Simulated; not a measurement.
# Ce2Te2, PBE: a self-consistent calculation at fixed positions

Program: an electronic-structure code (development build), plane waves with its own PAW datasets. The cell matches entry 9008617 of the Crystallography Open Database, at 1.048 times its volume per atom.

## Input

Lengths are in Å, energies in eV and positions fractional. Keys for the starting density, mixing and convergence are left out.

```yaml
crystal:
  lattice:
    - [0.0, 6.446888, 6.446888]
    - [3.223444, 0.0, 3.223444]
    - [3.223444, 3.223444, 0.0]
  atoms:
    - { symbol: Ce, position: [0.0, 0.0, 0.0], spin: 1.0 }
    - { symbol: Ce, position: [0.5, 0.0, 0.0], spin: -1.0 }
    - { symbol: Te, position: [0.25, 0.5, 0.5] }
    - { symbol: Te, position: [0.75, 0.5, 0.5] }
kpoints:
  mp_grid: { grid: [3, 5, 5], shift: [0.0, 0.5, 0.5] }
magnetization:
  spin_polarized: true
scf:
  occupations: { method: fermi_dirac, width: 0.0137 }
hamiltonian:
  pseudopotentials: { kind: paw }
  xc: pbe
basis:
  ecutwfc: 420
```

## Result

- Free energy: -27116.6158 eV per cell, -6779.1540 eV per atom (its zero depends on the PAW datasets)
- Energy extrapolated to zero smearing: -27116.6141 eV per cell
- Valence electrons: 56
- k-points at the start of the run: 24
- Spin: collinear
- Total spin moment of the cell: about 0.0 μB

Electrons near each atom are the smooth valence density's integral over a sphere (radii in Å: Ce 1.40, Te 1.40). The spheres may overlap, only waves up to 11 Å⁻¹ are summed, and the values aren't ionic charges. The spin moments are the program's own, from other spheres that don't overlap.

| Atom | Electrons | Spin moment, μB |
|---|---|---|
| Ce 1 | 9.32 | 1.04 |
| Ce 2 | 9.32 | -1.04 |
| Te 3 | 14.25 | 0.00 |
| Te 4 | 14.25 | 0.00 |

Long-wave Fourier components of the smooth valence density, as its integral over the cell times exp(-iG·r), in electrons:

| h k l | d, Å | Re | Im |
|---|---|---|---|
| 0 0 1 | 3.722 | -9.81 | 0.00 |
| 0 1 0 | 3.722 | -9.81 | 0.00 |
| 2 0 0 | 3.722 | -9.80 | 0.00 |
| 2 1 1 | 3.722 | -9.82 | 0.00 |
| 0 1 1 | 3.223 | 30.2 | 0.00 |
| 2 0 1 | 3.223 | 30.2 | 0.00 |
| 2 1 0 | 3.223 | 30.2 | 0.00 |
| 0 1 -1 | 2.279 | 19.2 | 0.00 |
| 2 0 -1 | 2.279 | 19.2 | 0.00 |
| 2 1 2 | 2.279 | 19.2 | 0.00 |
| 2 2 1 | 2.279 | 19.2 | 0.00 |
| 2 -1 0 | 2.279 | 19.2 | 0.00 |
| 4 1 1 | 2.279 | 19.2 | 0.00 |
| 2 1 -1 | 1.944 | -8.51 | 0.00 |

This state isn't known to be the ground state. An open f shell has many self-consistent states, and a run often ends in a higher one.
